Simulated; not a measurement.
# CaO2H2Ag3Mg3, a composed functional: a self-consistent calculation at fixed positions

Program: an electronic-structure code (development build), plane waves with its own PAW datasets. The cell is a stack of two films. It was generated, and needn't be a real material.

## Input

Lengths are in Å, energies in eV and positions fractional. Keys for the starting density, mixing and convergence are left out.

```yaml
crystal:
  lattice:
    - [4.705857, 0.007467, -0.006508]
    - [0.005376, 3.432741, -0.029027]
    - [-0.014172, -0.087804, 10.286159]
  atoms:
    - { symbol: Ca, position: [0.541469, 0.237558, 0.265235] }
    - { symbol: O, position: [0.270706, 0.238665, 0.054401] }
    - { symbol: O, position: [0.775854, 0.758464, 0.157166] }
    - { symbol: H, position: [0.108384, 0.269434, 0.061778] }
    - { symbol: H, position: [0.975276, 0.758419, 0.160011] }
    - { symbol: Ag, position: [0.886069, 0.86269, 0.470645] }
    - { symbol: Ag, position: [0.403503, 0.871267, 0.667321] }
    - { symbol: Ag, position: [0.889313, 0.854546, 0.882732] }
    - { symbol: Mg, position: [0.391714, 0.37784, 0.469707] }
    - { symbol: Mg, position: [0.895273, 0.360339, 0.66437] }
    - { symbol: Mg, position: [0.417345, 0.351601, 0.875672] }
kpoints:
  mp_grid: { grid: [4, 5, 2], shift: [0.0, 0.0, 0.0] }
magnetization:
  spin_polarized: false
scf:
  occupations: { method: fermi_dirac }
  lower_state_search: "off"
hamiltonian:
  pseudopotentials: { kind: paw }
  xc: { exchange: rpbe, correlation: pbe }
basis:
  ecutwfc: 420
```

## Result

- Free energy: -31565.9171 eV per cell, -2869.6288 eV per atom (its zero depends on the PAW datasets)
- Energy extrapolated to zero smearing: -31565.8571 eV per cell
- Valence electrons: 111
- k-points at the start of the run: 22
- Spin: not polarised

Electrons near each atom are the smooth valence density's integral over a sphere (radii in Å: Ca 1.40, O 0.95, H 0.66, Ag 1.40, Mg 1.40). The spheres may overlap, only waves up to 11 Å⁻¹ are summed, and the values aren't ionic charges.

| Atom | Electrons |
|---|---|
| Ca 1 | 8.62 |
| O 2 | 6.04 |
| O 3 | 5.84 |
| H 4 | 1.74 |
| H 5 | 1.14 |
| Ag 6 | 18.14 |
| Ag 7 | 18.19 |
| Ag 8 | 18.02 |
| Mg 9 | 9.23 |
| Mg 10 | 9.10 |
| Mg 11 | 9.14 |

Long-wave Fourier components of the smooth valence density, as its integral over the cell times exp(-iG·r), in electrons:

| h k l | d, Å | Re | Im |
|---|---|---|---|
| 0 0 1 | 10.285 | -11.8 | 20.6 |
| 0 0 2 | 5.143 | 7.24 | 3.88 |
| 1 0 0 | 4.706 | -1.80 | 8.89 |
| 1 0 -1 | 4.284 | -2.03 | -3.50 |
| 1 0 1 | 4.275 | 7.69 | 0.88 |
| 1 0 -2 | 3.476 | 22.0 | -8.96 |
| 1 0 2 | 3.467 | 4.82 | 6.93 |
| 0 1 0 | 3.432 | 13.3 | 8.14 |
| 0 0 3 | 3.428 | -11.2 | 5.22 |
| 0 1 -1 | 3.273 | 6.70 | -9.79 |
| 0 1 1 | 3.239 | -11.1 | 0.22 |
| 0 1 -2 | 2.877 | 1.33 | 2.01 |
| 0 1 2 | 2.833 | 0.58 | 3.22 |
| 1 1 0 | 2.777 | -9.08 | 25.2 |

This state isn't known to be the ground state.
